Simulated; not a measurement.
# Ni4In2, LDA +U with spin-orbit coupling: a self-consistent calculation at fixed positions

Program: an electronic-structure code (development build), plane waves with its own PAW datasets. The cell is strained, with displaced atoms. It was generated, and needn't be a real material.

## Input

Lengths are in Å, energies in eV and positions fractional. Keys for the starting density, mixing and convergence are left out.

```yaml
crystal:
  lattice:
    - [4.359072, -0.058967, 0.026349]
    - [-2.230603, 3.823034, 0.07785]
    - [0.031897, 0.127236, 5.029533]
  atoms:
    - { symbol: Ni, position: [0.296313, 0.637271, 0.781552], spin: 2, spin_axis: [-0.54938, 0.55091, -0.62824] }
    - { symbol: Ni, position: [0.667286, 0.353604, 0.258891], spin: 2, spin_axis: [-0.54938, 0.55091, -0.62824] }
    - { symbol: Ni, position: [0.966677, 0.989254, 0.97698], spin: 2, spin_axis: [-0.54938, 0.55091, -0.62824] }
    - { symbol: Ni, position: [0.98394, 0.010892, 0.49204], spin: 2, spin_axis: [-0.54938, 0.55091, -0.62824] }
    - { symbol: In, position: [0.329585, 0.660281, 0.267496] }
    - { symbol: In, position: [0.659354, 0.319286, 0.7571] }
kpoints:
  mp_grid: { grid: [5, 5, 4], shift: [0.0, 0.5, 0.0] }
magnetization:
  noncollinear: true
  spin_orbit: true
scf:
  occupations: { method: gaussian, width: 0.0636 }
hamiltonian:
  pseudopotentials: { kind: paw_fr }
  xc: lda
  hubbard:
    projectors: all-electron-ortho-atomic
    sites: [{ species: Ni, l: d, u_eff: 4.86 }]
basis:
  ecutwfc: 420
```

## Result

- Free energy: -34004.4093 eV per cell, -5667.4016 eV per atom (its zero depends on the PAW datasets)
- Energy extrapolated to zero smearing: -34004.4066 eV per cell
- Valence electrons: 98
- k-points at the start of the run: 100
- Spin: spinor wavefunctions
- Total spin moment of the cell: about (-0.1, 0.4, -1.5) μB

Electrons near each atom are the smooth valence density's integral over a sphere (radii in Å: Ni 1.38, In 1.40). The spheres may overlap, only waves up to 11 Å⁻¹ are summed, and the values aren't ionic charges. The spin moments are the program's own, under a smooth weight round each atom that overlaps its neighbours', so an atom can show some of a neighbour's spin and they needn't add up to the total.

| Atom | Electrons | Spin moment (x, y, z), μB |
|---|---|---|
| Ni 1 | 17.96 | 0.00, 0.02, -0.04 |
| Ni 2 | 17.91 | -0.01, 0.02, -0.04 |
| Ni 3 | 17.57 | 0.01, 0.23, -0.67 |
| Ni 4 | 17.52 | -0.09, 0.15, -0.73 |
| In 5 | 11.80 | 0.00, 0.00, 0.00 |
| In 6 | 11.80 | 0.00, 0.00, 0.00 |

Eigenvalues of the Hubbard occupation matrices (spin and orbital together):

- Ni 1 3d: 0.87 0.89 0.91 0.91 0.92 0.92 0.93 0.94 0.94 0.95
- Ni 2 3d: 0.86 0.89 0.91 0.91 0.92 0.92 0.93 0.94 0.94 0.95
- Ni 3 3d: 0.10 0.94 0.95 0.96 0.96 0.96 0.97 0.97 0.98 0.98
- Ni 4 3d: 0.12 0.95 0.95 0.96 0.96 0.96 0.97 0.97 0.97 0.98

Long-wave Fourier components of the smooth valence density, as the integral over the cell of the density times exp(-iG·r), in electrons:

| h k l | d, Å | Re | Im |
|---|---|---|---|
| 0 0 1 | 5.025 | 1.46 | 1.28 |
| 1 -1 0 | 3.823 | 6.31 | 3.72 |
| 0 1 0 | 3.789 | 2.28 | -1.11 |
| 1 0 0 | 3.733 | 8.53 | 2.93 |
| 0 1 1 | 3.100 | -9.21 | 5.26 |
| 1 -1 -1 | 3.062 | 10.2 | 2.69 |
| 1 0 1 | 3.050 | 11.0 | 2.94 |
| 1 -1 1 | 3.023 | -12.2 | 0.51 |
| 0 1 -1 | 2.956 | 7.02 | 1.84 |
| 1 0 -1 | 2.947 | -12.0 | -4.53 |
| 0 0 2 | 2.512 | -12.1 | 12.9 |
| 1 -2 0 | 2.212 | 55.5 | 3.79 |
| 2 -1 0 | 2.179 | 54.0 | 11.4 |
| 1 1 0 | 2.160 | 53.7 | 7.52 |

This state isn't known to be the ground state.
